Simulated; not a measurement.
# ZnBr2, r2SCAN0: a self-consistent calculation at fixed positions

Program: an electronic-structure code (development build), plane waves with its own PAW datasets. The cell is strained, with displaced atoms. It was generated, and needn't be a real material.

## Input

Lengths are in Å, energies in eV and positions fractional. Keys for the starting density, mixing and convergence are left out.

```yaml
crystal:
  lattice:
    - [3.795144, -0.000386, 0.044675]
    - [-1.897906, 3.310854, 0.017267]
    - [0.071377, -2.134268, 6.348353]
  atoms:
    - { symbol: Zn, position: [0.957324, 0.970712, 0.02916] }
    - { symbol: Br, position: [0.232472, 0.486645, 0.777594] }
    - { symbol: Br, position: [0.760077, 0.467484, 0.239566] }
kpoints:
  mp_grid: { grid: [3, 4, 2], shift: [0, 0, 0] }
magnetization:
  spin_polarized: false
scf:
  occupations: { method: fermi_dirac }
hamiltonian:
  pseudopotentials: { kind: paw }
  xc: r2scan0
basis:
  ecutwfc: 500
```

## Result

The hybrid ran on the mesh above. Its free energy and density were then corrected to a 6×6×3 mesh, by adding the change that an r2SCAN run showed between the two meshes.

- Free energy: -8911.8528 eV per cell, -2970.6176 eV per atom (its zero depends on the PAW datasets)
- Valence electrons: 26
- k-points at the start of the run: 14
- Spin: not polarised

Electrons near each atom are the smooth valence density's integral over a sphere (radii in Å: Zn 1.40, Br 1.40). The spheres may overlap, only waves up to 11 Å⁻¹ are summed, and the values aren't ionic charges.

| Atom | Electrons |
|---|---|
| Zn 1 | 11.00 |
| Br 2 | 6.11 |
| Br 3 | 6.16 |

Long-wave Fourier components of the smooth valence density, as its integral over the cell times exp(-iG·r), in electrons:

| h k l | d, Å | Re | Im |
|---|---|---|---|
| 0 0 1 | 6.372 | 11.9 | -1.96 |
| 1 0 0 | 3.261 | 8.97 | 2.32 |
| 0 1 -1 | 3.249 | 7.72 | 3.04 |
| 1 -1 0 | 3.241 | 7.69 | 0.85 |
| 0 0 2 | 3.186 | 1.98 | -2.45 |
| 0 1 0 | 3.151 | 2.24 | 0.68 |
| 1 -1 1 | 3.121 | 2.42 | 0.24 |
| 1 0 -1 | 3.082 | 1.78 | 3.28 |
| 1 0 1 | 2.751 | 12.7 | 0.53 |
| 1 -1 -1 | 2.701 | 12.0 | 1.82 |
| 0 1 -2 | 2.692 | 11.0 | 5.27 |
| 0 1 1 | 2.532 | 6.85 | -0.06 |
| 1 -1 2 | 2.505 | 6.88 | -2.00 |
| 1 0 -2 | 2.456 | 4.79 | 4.30 |

This state isn't known to be the ground state.
